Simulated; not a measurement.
# IrO6Ba2Sr, PBE: a self-consistent calculation at fixed positions

Program: an electronic-structure code (development build), plane waves with its own PAW datasets. The cell is a slab in vacuum. It was generated, and needn't be a real material.

## Input

Lengths are in Å, energies in eV and positions fractional. Keys for the starting density, mixing and convergence are left out.

```yaml
crystal:
  lattice:
    - [6.056809, 0.0, 0.0]
    - [2.985865, -5.301421, 0.0]
    - [0.0, 0.0, 20.88649994]
  atoms:
    - { symbol: Ir, position: [0.534876, 0.539924, 0.40696144], spin: 1.0 }
    - { symbol: O, position: [0.008841, 0.028824, 0.58871137] }
    - { symbol: O, position: [0.828397, 0.391117, 0.45665447] }
    - { symbol: O, position: [0.381896, 0.838533, 0.45632188] }
    - { symbol: O, position: [0.394465, 0.394715, 0.4610128] }
    - { symbol: O, position: [0.013747, 0.576945, 0.59303857] }
    - { symbol: O, position: [0.560867, 0.026379, 0.58935957] }
    - { symbol: Ba, position: [0.526219, 0.543342, 0.58318898] }
    - { symbol: Ba, position: [0.859784, 0.879748, 0.46626699] }
    - { symbol: Sr, position: [0.195268, 0.208609, 0.52376949] }
kpoints:
  mp_grid: { grid: [4, 4, 1], shift: [0.5, 0.0, 0.0] }
magnetization:
  spin_polarized: true
  magnetic_field: 22.43
scf:
  occupations: { method: fermi_dirac, width: 0.0687 }
hamiltonian:
  pseudopotentials: { kind: paw }
  xc: pbe
efield:
  axis: 3
  dipole_correction: true
  amplitude: 0.191
basis:
  ecutwfc: 420
```

## Result

- Free energy: -30778.6883 eV per cell, -3077.8688 eV per atom (its zero depends on the PAW datasets)
- Energy extrapolated to zero smearing: -30778.6289 eV per cell
- Valence electrons: 83
- k-points at the start of the run: 8
- Spin: collinear
- Total spin moment of the cell: about 2.9 μB

Electrons near each atom are the smooth valence density's integral over a sphere (radii in Å: Ir 1.40, O 0.95, Ba 1.40, Sr 1.40). The spheres may overlap, only waves up to 11 Å⁻¹ are summed, and the values aren't ionic charges. The spin moments are the program's own, from other spheres that don't overlap.

| Atom | Electrons | Spin moment, μB |
|---|---|---|
| Ir 1 | 16.40 | 0.15 |
| O 2 | 5.36 | 0.80 |
| O 3 | 5.65 | 0.05 |
| O 4 | 5.62 | 0.04 |
| O 5 | 5.64 | 0.05 |
| O 6 | 5.34 | 0.85 |
| O 7 | 5.36 | 0.81 |
| Ba 8 | 7.29 | -0.01 |
| Ba 9 | 7.31 | -0.01 |
| Sr 10 | 8.27 | 0.03 |

Long-wave Fourier components of the smooth valence density, as its integral over the cell times exp(-iG·r), in electrons:

| h k l | d, Å | Re | Im |
|---|---|---|---|
| 0 0 1 | 20.887 | -74.0 | 0.02 |
| 0 0 2 | 10.443 | 50.4 | 0.80 |
| 0 0 3 | 6.962 | -21.0 | -3.05 |
| 0 1 0 | 5.301 | -12.8 | 0.98 |
| 1 0 0 | 5.277 | -13.2 | 1.17 |
| 1 1 0 | 5.241 | 11.1 | -7.61 |
| 0 0 4 | 5.222 | -4.87 | 6.72 |
| 0 1 1 | 5.138 | 12.4 | 8.20 |
| 0 1 -1 | 5.138 | 8.39 | -8.32 |
| 1 0 1 | 5.117 | 12.8 | 8.29 |
| 1 0 -1 | 5.117 | 9.03 | -8.97 |
| 1 1 1 | 5.083 | -13.3 | -1.12 |
| 1 1 -1 | 5.083 | -4.43 | 14.6 |
| 0 1 2 | 4.727 | -7.95 | -15.9 |

This state isn't known to be the ground state.
